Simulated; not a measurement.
# K2Ca2Se2, r2SCAN: a self-consistent calculation at fixed positions

Program: an electronic-structure code (development build), plane waves with its own PAW datasets. The cell is a known structure type with other elements put in, at an estimated volume. It was generated, and needn't be a real material.

## Input

Lengths are in Å, energies in eV and positions fractional. Keys for the starting density, mixing and convergence are left out.

```yaml
crystal:
  lattice:
    - [2.874977, 4.979602, 0.0]
    - [-2.874977, 4.979602, 0.0]
    - [0.0, 0.0, 9.443236]
  atoms:
    - { symbol: K, position: [0.0, 0.0, 0.0] }
    - { symbol: K, position: [0.0, 0.0, 0.5] }
    - { symbol: Ca, position: [0.6667, 0.6666, 0.25] }
    - { symbol: Ca, position: [0.3334, 0.3333, 0.75] }
    - { symbol: Se, position: [0.3333, 0.3334, 0.25] }
    - { symbol: Se, position: [0.6666, 0.6667, 0.75] }
kpoints:
  mp_grid: { grid: [4, 4, 2], shift: [0.0, 0.0, 0.5] }
magnetization:
  spin_polarized: false
scf:
  occupations: { method: fermi_dirac }
  lower_state_search: "off"
hamiltonian:
  pseudopotentials: { kind: paw }
  xc: r2scan
basis:
  ecutwfc: 500
```

## Result

- Free energy: -17689.1093 eV per cell, -2948.1849 eV per atom (its zero depends on the PAW datasets)
- Energy extrapolated to zero smearing: -17689.0341 eV per cell
- Valence electrons: 70
- k-points at the start of the run: 7
- Spin: not polarised

Electrons near each atom are the smooth valence density's integral over a sphere (radii in Å: K 1.40, Ca 1.40, Se 1.40). The spheres may overlap, only waves up to 11 Å⁻¹ are summed, and the values aren't ionic charges.

| Atom | Electrons |
|---|---|
| K 1 | 7.79 |
| K 2 | 7.79 |
| Ca 3 | 8.23 |
| Ca 4 | 8.23 |
| Se 5 | 14.85 |
| Se 6 | 14.85 |

Long-wave Fourier components of the smooth valence density, as its integral over the cell times exp(-iG·r), in electrons:

| h k l | d, Å | Re | Im |
|---|---|---|---|
| 0 1 0 | 4.980 | -7.75 | 0.00 |
| 1 0 0 | 4.980 | -7.75 | 0.00 |
| 1 1 0 | 4.980 | -7.73 | 0.00 |
| 0 0 2 | 4.722 | -28.4 | 0.00 |
| 0 1 1 | 4.405 | -10.9 | 0.01 |
| 0 1 -1 | 4.405 | 10.9 | -0.01 |
| 1 0 1 | 4.405 | -10.9 | -0.01 |
| 1 0 -1 | 4.405 | 10.9 | 0.01 |
| 1 1 1 | 4.405 | 10.9 | 0.00 |
| 1 1 -1 | 4.405 | -10.9 | 0.00 |
| 0 1 2 | 3.426 | 29.1 | 0.00 |
| 0 1 -2 | 3.426 | 29.1 | 0.00 |
| 1 0 2 | 3.426 | 29.1 | 0.00 |
| 1 0 -2 | 3.426 | 29.1 | 0.00 |

This state isn't known to be the ground state.
